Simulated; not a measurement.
# O4Co2Cl2, PBE: a self-consistent calculation at fixed positions

Program: an electronic-structure code (development build), plane waves with its own PAW datasets. The cell is a known structure type with other elements put in, at an estimated volume. It was generated, and needn't be a real material.

## Input

Lengths are in Å, energies in eV and positions fractional. Keys for the starting density, mixing and convergence are left out.

```yaml
crystal:
  lattice:
    - [3.43963784, 0.0, 0.0]
    - [1.71981892, -7.85714522, 0.0]
    - [0.0, 0.0, -3.74007644]
  atoms:
    - { symbol: O, position: [0.942, 0.116, 0.75] }
    - { symbol: O, position: [0.058, 0.884, 0.25] }
    - { symbol: O, position: [0.181, 0.638, 0.75] }
    - { symbol: O, position: [0.819, 0.362, 0.25] }
    - { symbol: Co, position: [0.062, 0.876, 0.75], spin: 3, spin_axis: [0.0, 0.0, -1.0] }
    - { symbol: Co, position: [0.938, 0.124, 0.25], spin: -3, spin_axis: [0.0, 0.0, -1.0] }
    - { symbol: Cl, position: [0.32, 0.36, 0.75] }
    - { symbol: Cl, position: [0.68, 0.64, 0.25] }
kpoints:
  mp_grid: { grid: [5, 3, 5], shift: [0.0, 0.5, 0.5] }
magnetization:
  noncollinear: true
  spin_orbit: false
scf:
  occupations: { method: fermi_dirac }
hamiltonian:
  pseudopotentials: { kind: paw }
  xc: pbe
basis:
  ecutwfc: 420
```

## Result

- Free energy: -14668.9186 eV per cell, -1833.6148 eV per atom (its zero depends on the PAW datasets)
- Energy extrapolated to zero smearing: -14668.7692 eV per cell
- Valence electrons: 72
- k-points at the start of the run: 24
- Spin: spinor wavefunctions
- Total spin moment of the cell: about (0.0, 0.0, 0.0) μB

Electrons near each atom are the smooth valence density's integral over a sphere (radii in Å: O 0.95, Co 1.39, Cl 1.28). The spheres may overlap, only waves up to 11 Å⁻¹ are summed, and the values aren't ionic charges. The spin moments are the program's own, under a smooth weight round each atom that overlaps its neighbours', so an atom can show some of a neighbour's spin and they needn't add up to the total.

| Atom | Electrons | Spin moment (x, y, z), μB |
|---|---|---|
| O 1 | 5.65 | 0.00, 0.00, 0.16 |
| O 2 | 5.65 | 0.00, 0.00, -0.16 |
| O 3 | 5.36 | 0.00, 0.00, -0.18 |
| O 4 | 5.36 | 0.00, 0.00, 0.18 |
| Co 5 | 17.36 | 0.00, 0.00, -1.59 |
| Co 6 | 17.36 | 0.00, 0.00, 1.59 |
| Cl 7 | 5.96 | 0.00, 0.00, -0.03 |
| Cl 8 | 5.96 | 0.00, 0.00, 0.03 |

Long-wave Fourier components of the smooth valence density, as its integral over the cell times exp(-iG·r), in electrons:

| h k l | d, Å | Re | Im |
|---|---|---|---|
| 0 1 0 | 7.857 | 15.9 | 0.00 |
| 0 2 0 | 3.929 | -1.91 | 0.00 |
| 0 1 1 | 3.377 | -13.1 | 0.00 |
| 0 1 -1 | 3.377 | 13.1 | 0.00 |
| 1 0 0 | 3.360 | 33.5 | 0.00 |
| 1 1 0 | 3.360 | 33.5 | 0.00 |
| 1 2 0 | 2.875 | 11.6 | 0.00 |
| 1 -1 0 | 2.875 | 11.6 | 0.00 |
| 0 2 1 | 2.709 | -13.2 | 0.00 |
| 0 2 -1 | 2.709 | 13.2 | 0.00 |
| 0 3 0 | 2.619 | -9.01 | 0.00 |
| 1 0 1 | 2.499 | 17.1 | 0.00 |
| 1 0 -1 | 2.499 | -17.1 | 0.00 |
| 1 1 1 | 2.499 | -17.1 | 0.00 |

This state isn't known to be the ground state.
